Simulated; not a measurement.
# Ti7O16, PBE: a self-consistent calculation at fixed positions

Program: an electronic-structure code (development build), plane waves with its own PAW datasets. The cell is a crystal's, with a point defect. It was generated, and needn't be a real material.

## Input

Lengths are in Å, energies in eV and positions fractional. Keys for the starting density, mixing and convergence are left out.

```yaml
crystal:
  lattice:
    - [4.56363751, 4.56363751, 0.0]
    - [-4.56363751, 4.56363751, 0.0]
    - [0.0, 0.0, 5.88709239]
  atoms:
    - { symbol: Ti, position: [0.0, 0.0, 0.5] }
    - { symbol: Ti, position: [0.5, 0.5, 0.0] }
    - { symbol: Ti, position: [0.5, 0.5, 0.5] }
    - { symbol: Ti, position: [0.5, 0.0, 0.25] }
    - { symbol: Ti, position: [0.5, 0.0, 0.75] }
    - { symbol: Ti, position: [0.0, 0.5, 0.25] }
    - { symbol: Ti, position: [0.0, 0.5, 0.75] }
    - { symbol: O, position: [0.321324859, 0.0, 0.0], spin: 0.3333 }
    - { symbol: O, position: [0.304, 0.0, 0.5] }
    - { symbol: O, position: [0.804, 0.5, 0.0] }
    - { symbol: O, position: [0.804, 0.5, 0.5] }
    - { symbol: O, position: [0.678675141, 0.0, 0.0], spin: 0.3333 }
    - { symbol: O, position: [0.696, 0.0, 0.5] }
    - { symbol: O, position: [0.196, 0.5, 0.0] }
    - { symbol: O, position: [0.196, 0.5, 0.5] }
    - { symbol: O, position: [0.5, 0.696, 0.25] }
    - { symbol: O, position: [0.5, 0.696, 0.75] }
    - { symbol: O, position: [0.0, 0.207292644, 0.264403882], spin: 0.3333 }
    - { symbol: O, position: [0.0, 0.207292644, 0.735596118], spin: 0.3333 }
    - { symbol: O, position: [0.5, 0.304, 0.25] }
    - { symbol: O, position: [0.5, 0.304, 0.75] }
    - { symbol: O, position: [0.0, 0.792707356, 0.264403882], spin: 0.3333 }
    - { symbol: O, position: [0.0, 0.792707356, 0.735596118], spin: 0.3333 }
kpoints:
  mp_grid: { grid: [3, 3, 3], shift: [0.5, 0.5, 0.5] }
magnetization:
  spin_polarized: true
scf:
  occupations: { method: fermi_dirac, width: 0.0161 }
hamiltonian:
  pseudopotentials: { kind: paw }
  xc: pbe
basis:
  ecutwfc: 420
total_charge: -2
```

## Result

- Free energy: -26578.3781 eV per cell, -1155.5817 eV per atom (its zero depends on the PAW datasets)
- Energy extrapolated to zero smearing: -26578.3741 eV per cell
- Valence electrons: 182
- k-points at the start of the run: 8
- Spin: collinear
- Total spin moment of the cell: about 2.1 μB

Electrons near each atom are the smooth valence density's integral over a sphere (radii in Å: Ti 1.40, O 0.95). The spheres may overlap, only waves up to 11 Å⁻¹ are summed, and the values aren't ionic charges. The spin moments are the program's own, from other spheres that don't overlap.

| Atom | Electrons | Spin moment, μB |
|---|---|---|
| Ti 1 | 12.16 | -0.04 |
| Ti 2 | 12.12 | -0.01 |
| Ti 3 | 12.14 | -0.01 |
| Ti 4 | 12.38 | -0.02 |
| Ti 5 | 12.38 | -0.02 |
| Ti 6 | 12.37 | -0.03 |
| Ti 7 | 12.37 | -0.03 |
| O 8 | 5.68 | 0.23 |
| O 9 | 5.81 | 0.06 |
| O 10 | 5.80 | 0.04 |
| O 11 | 5.80 | 0.10 |
| O 12 | 5.68 | 0.23 |
| O 13 | 5.81 | 0.06 |
| O 14 | 5.80 | 0.04 |
| O 15 | 5.80 | 0.10 |
| O 16 | 5.81 | 0.02 |
| O 17 | 5.81 | 0.02 |
| O 18 | 5.66 | 0.26 |
| O 19 | 5.66 | 0.26 |
| O 20 | 5.81 | 0.02 |
| O 21 | 5.81 | 0.02 |
| O 22 | 5.66 | 0.26 |
| O 23 | 5.66 | 0.26 |

Long-wave Fourier components of the smooth valence density, as its integral over the cell times exp(-iG·r), in electrons:

| h k l | d, Å | Re | Im |
|---|---|---|---|
| 0 1 0 | 6.454 | -11.8 | 0.00 |
| 1 0 0 | 6.454 | -11.3 | 0.00 |
| 0 0 1 | 5.887 | -12.1 | 0.00 |
| 1 1 0 | 4.564 | -11.7 | 0.00 |
| 1 -1 0 | 4.564 | -11.7 | 0.00 |
| 0 1 1 | 4.349 | -9.44 | 0.00 |
| 0 1 -1 | 4.349 | -9.44 | 0.00 |
| 1 0 1 | 4.349 | -11.9 | 0.00 |
| 1 0 -1 | 4.349 | -11.9 | 0.00 |
| 1 1 1 | 3.607 | -9.55 | 0.00 |
| 1 1 -1 | 3.607 | -9.55 | 0.00 |
| 1 -1 1 | 3.607 | -9.55 | 0.00 |
| 1 -1 -1 | 3.607 | -9.55 | 0.00 |
| 0 2 0 | 3.227 | 59.5 | 0.00 |

This state isn't known to be the ground state.
